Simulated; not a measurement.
# LuSb2Rh3, PBE: a self-consistent calculation at fixed positions

Program: an electronic-structure code (development build), plane waves with its own PAW datasets. The cell is a known structure type with other elements put in, at an estimated volume. It was generated, and needn't be a real material.

## Input

Lengths are in Å, energies in eV and positions fractional. Keys for the starting density, mixing and convergence are left out.

```yaml
crystal:
  lattice:
    - [6.01595, 0.0, 0.0]
    - [-3.007975, 5.209965, 0.0]
    - [0.0, 0.0, 3.681873]
  atoms:
    - { symbol: Lu, position: [0.0, 0.0, 0.0] }
    - { symbol: Sb, position: [0.3333, 0.6667, 0.0] }
    - { symbol: Sb, position: [0.6666, 0.3333, 0.0] }
    - { symbol: Rh, position: [0.5, 0.0, 0.5] }
    - { symbol: Rh, position: [0.5, 0.5, 0.5] }
    - { symbol: Rh, position: [0.0, 0.5, 0.5] }
kpoints:
  mp_grid: { grid: [4, 4, 5], shift: [0.0, 0.0, 0.5] }
magnetization:
  spin_polarized: false
scf:
  occupations: { method: fermi_dirac }
  lower_state_search: "off"
hamiltonian:
  pseudopotentials: { kind: paw }
  xc: pbe
basis:
  ecutwfc: 420
```

## Result

- Free energy: -46911.7965 eV per cell, -7818.6328 eV per atom (its zero depends on the PAW datasets)
- Energy extrapolated to zero smearing: -46911.7257 eV per cell
- Valence electrons: 106
- k-points at the start of the run: 21
- Spin: not polarised

Electrons near each atom are the smooth valence density's integral over a sphere (radii in Å: Lu 1.40, Sb 1.40, Rh 1.40). The spheres may overlap, only waves up to 11 Å⁻¹ are summed, and the values aren't ionic charges.

| Atom | Electrons |
|---|---|
| Lu 1 | 22.60 |
| Sb 2 | 13.61 |
| Sb 3 | 13.61 |
| Rh 4 | 16.54 |
| Rh 5 | 16.54 |
| Rh 6 | 16.54 |

Long-wave Fourier components of the smooth valence density, as its integral over the cell times exp(-iG·r), in electrons:

| h k l | d, Å | Re | Im |
|---|---|---|---|
| 1 0 0 | 5.210 | -5.25 | 0.00 |
| 1 -1 0 | 5.210 | -5.25 | 0.00 |
| 0 1 0 | 5.210 | -5.24 | 0.00 |
| 0 0 1 | 3.682 | 2.13 | 0.00 |
| 2 -1 0 | 3.008 | 24.0 | 0.01 |
| 1 1 0 | 3.008 | 24.0 | 0.01 |
| 1 -2 0 | 3.008 | 24.0 | 0.01 |
| 1 0 1 | 3.007 | 19.0 | 0.00 |
| 1 0 -1 | 3.007 | 19.0 | 0.00 |
| 1 -1 1 | 3.007 | 19.0 | 0.00 |
| 1 -1 -1 | 3.007 | 19.0 | 0.00 |
| 0 1 1 | 3.007 | 19.0 | 0.00 |
| 0 1 -1 | 3.007 | 19.0 | 0.00 |
| 2 0 0 | 2.605 | 36.0 | -0.01 |

This state isn't known to be the ground state.
